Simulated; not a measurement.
# YSi2NiPt, r2SCAN: a self-consistent calculation at fixed positions

Program: an electronic-structure code (development build), plane waves with its own PAW datasets. The cell is a crystal's, with a point defect. It was generated, and needn't be a real material.

## Input

Lengths are in Å, energies in eV and positions fractional. Keys for the starting density, mixing and convergence are left out.

```yaml
crystal:
  lattice:
    - [-0.060288, 4.10877, -0.097795]
    - [4.180106, -0.060288, 0.030107]
    - [2.024403, 2.139575, -4.883616]
  atoms:
    - { symbol: "Y", position: [0.009809, 0.030678, 0.992805] }
    - { symbol: Si, position: [0.375062, 0.359588, 0.247301] }
    - { symbol: Si, position: [0.673761, 0.63082, 0.746918] }
    - { symbol: Ni, position: [0.758344, 0.2366, 0.482748] }
    - { symbol: Pt, position: [0.169424, 0.735632, 0.504475] }
kpoints:
  mp_grid: { grid: [5, 5, 4], shift: [0.0, 0.0, 0.0] }
magnetization:
  spin_polarized: false
scf:
  occupations: { method: fermi_dirac }
  lower_state_search: "off"
hamiltonian:
  pseudopotentials: { kind: paw }
  xc: r2scan
basis:
  ecutwfc: 500
```

## Result

- Free energy: -23522.4447 eV per cell, -4704.4889 eV per atom (its zero depends on the PAW datasets)
- Energy extrapolated to zero smearing: -23522.4005 eV per cell
- Valence electrons: 55
- k-points at the start of the run: 51
- Spin: not polarised

Electrons near each atom are the smooth valence density's integral over a sphere (radii in Å: Y 1.40, Si 1.40, Ni 1.38, Pt 1.40). The spheres may overlap, only waves up to 11 Å⁻¹ are summed, and the values aren't ionic charges.

| Atom | Electrons |
|---|---|
| Y 1 | 8.81 |
| Si 2 | 3.76 |
| Si 3 | 4.85 |
| Ni 4 | 17.88 |
| Pt 5 | 17.62 |

Long-wave Fourier components of the smooth valence density, as its integral over the cell times exp(-iG·r), in electrons:

| h k l | d, Å | Re | Im |
|---|---|---|---|
| 0 0 1 | 4.845 | -22.8 | -0.95 |
| 0 1 0 | 3.856 | 4.16 | -3.35 |
| 1 0 1 | 3.845 | -1.55 | -3.15 |
| 0 1 1 | 3.818 | 1.67 | 0.60 |
| 1 0 0 | 3.717 | 11.5 | 3.60 |
| 1 -1 0 | 2.971 | -16.2 | -2.30 |
| 1 1 1 | 2.887 | -15.4 | -8.88 |
| 1 0 2 | 2.599 | 7.04 | 4.06 |
| 1 -1 1 | 2.583 | 25.5 | 3.93 |
| 0 1 -1 | 2.572 | 6.54 | 2.35 |
| 0 1 2 | 2.539 | 8.36 | -3.16 |
| 1 1 2 | 2.507 | 23.9 | 7.02 |
| 1 -1 -1 | 2.485 | 23.8 | 1.27 |
| 1 0 -1 | 2.482 | -1.74 | -5.18 |

This state isn't known to be the ground state.
